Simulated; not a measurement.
# O6B2Ba2Na4, a composed functional: a self-consistent calculation at fixed positions

Program: an electronic-structure code (development build), plane waves with its own PAW datasets. The cell is a crystal's, with a point defect. It was generated, and needn't be a real material.

## Input

Lengths are in Å, energies in eV and positions fractional. Keys for the starting density, mixing and convergence are left out.

```yaml
crystal:
  lattice:
    - [6.189727, -0.12409, 0.147714]
    - [-0.114846, 5.707687, -0.18173]
    - [0.132092, -0.175591, 5.49738]
  atoms:
    - { symbol: O, position: [0.250909, 0.958085, 0.647527] }
    - { symbol: B, position: [0.254048, 0.541945, 0.644496] }
    - { symbol: O, position: [0.757946, 0.036729, 0.350954] }
    - { symbol: O, position: [0.745785, 0.448758, 0.359584] }
    - { symbol: B, position: [0.250337, 0.750794, 0.78602] }
    - { symbol: O, position: [0.749289, 0.252213, 0.214172] }
    - { symbol: O, position: [0.24777, 0.741195, 0.035297] }
    - { symbol: O, position: [0.748237, 0.23634, 0.970852] }
    - { symbol: Ba, position: [0.745903, 0.750044, 0.871328] }
    - { symbol: Ba, position: [0.261723, 0.238807, 0.136602] }
    - { symbol: Na, position: [0.480304, 0.766913, 0.344261] }
    - { symbol: Na, position: [0.024838, 0.741939, 0.356268] }
    - { symbol: Na, position: [0.978601, 0.238666, 0.640311] }
    - { symbol: Na, position: [0.515157, 0.247632, 0.654219] }
kpoints:
  mp_grid: { grid: [3, 3, 4], shift: [0.5, 0.0, 0.0] }
magnetization:
  spin_polarized: false
scf:
  occupations: { method: fermi_dirac, width: 0.0172 }
  lower_state_search: "off"
hamiltonian:
  pseudopotentials: { kind: paw }
  xc: { exchange: r2scan, correlation: pbesol }
total_charge: -1
basis:
  ecutwfc: 500
```

## Result

- Free energy: -21627.2245 eV per cell, -1544.8018 eV per atom (its zero depends on the PAW datasets)
- Energy extrapolated to zero smearing: -21627.2225 eV per cell
- Valence electrons: 99
- k-points at the start of the run: 19
- Spin: not polarised

Electrons near each atom are the smooth valence density's integral over a sphere (radii in Å: O 0.95, B 1.15, Ba 1.40, Na 1.40). The spheres may overlap, only waves up to 11 Å⁻¹ are summed, and the values aren't ionic charges.

| Atom | Electrons |
|---|---|
| O 1 | 5.84 |
| B 2 | 3.28 |
| O 3 | 5.77 |
| O 4 | 5.95 |
| B 5 | 4.92 |
| O 6 | 6.33 |
| O 7 | 5.91 |
| O 8 | 5.97 |
| Ba 9 | 7.44 |
| Ba 10 | 7.43 |
| Na 11 | 8.61 |
| Na 12 | 8.61 |
| Na 13 | 8.62 |
| Na 14 | 8.63 |

Long-wave Fourier components of the smooth valence density, as its integral over the cell times exp(-iG·r), in electrons:

| h k l | d, Å | Re | Im |
|---|---|---|---|
| 1 0 0 | 6.181 | -0.78 | 5.34 |
| 0 1 0 | 5.696 | 4.60 | -3.84 |
| 0 0 1 | 5.485 | -9.34 | -5.63 |
| 1 -1 0 | 4.270 | -15.3 | -2.61 |
| 1 0 1 | 4.199 | 6.57 | -0.83 |
| 1 1 0 | 4.112 | 14.6 | -1.74 |
| 0 1 -1 | 4.080 | -9.61 | -1.64 |
| 1 0 -1 | 4.012 | -9.19 | -0.72 |
| 0 1 1 | 3.833 | 6.59 | 2.32 |
| 1 -1 1 | 3.505 | 2.39 | 6.63 |
| 1 1 -1 | 3.313 | -1.22 | 5.39 |
| 1 1 1 | 3.267 | 2.67 | -0.46 |
| 1 -1 -1 | 3.248 | -3.21 | -2.88 |
| 2 0 0 | 3.091 | -11.4 | 0.55 |

This state isn't known to be the ground state.
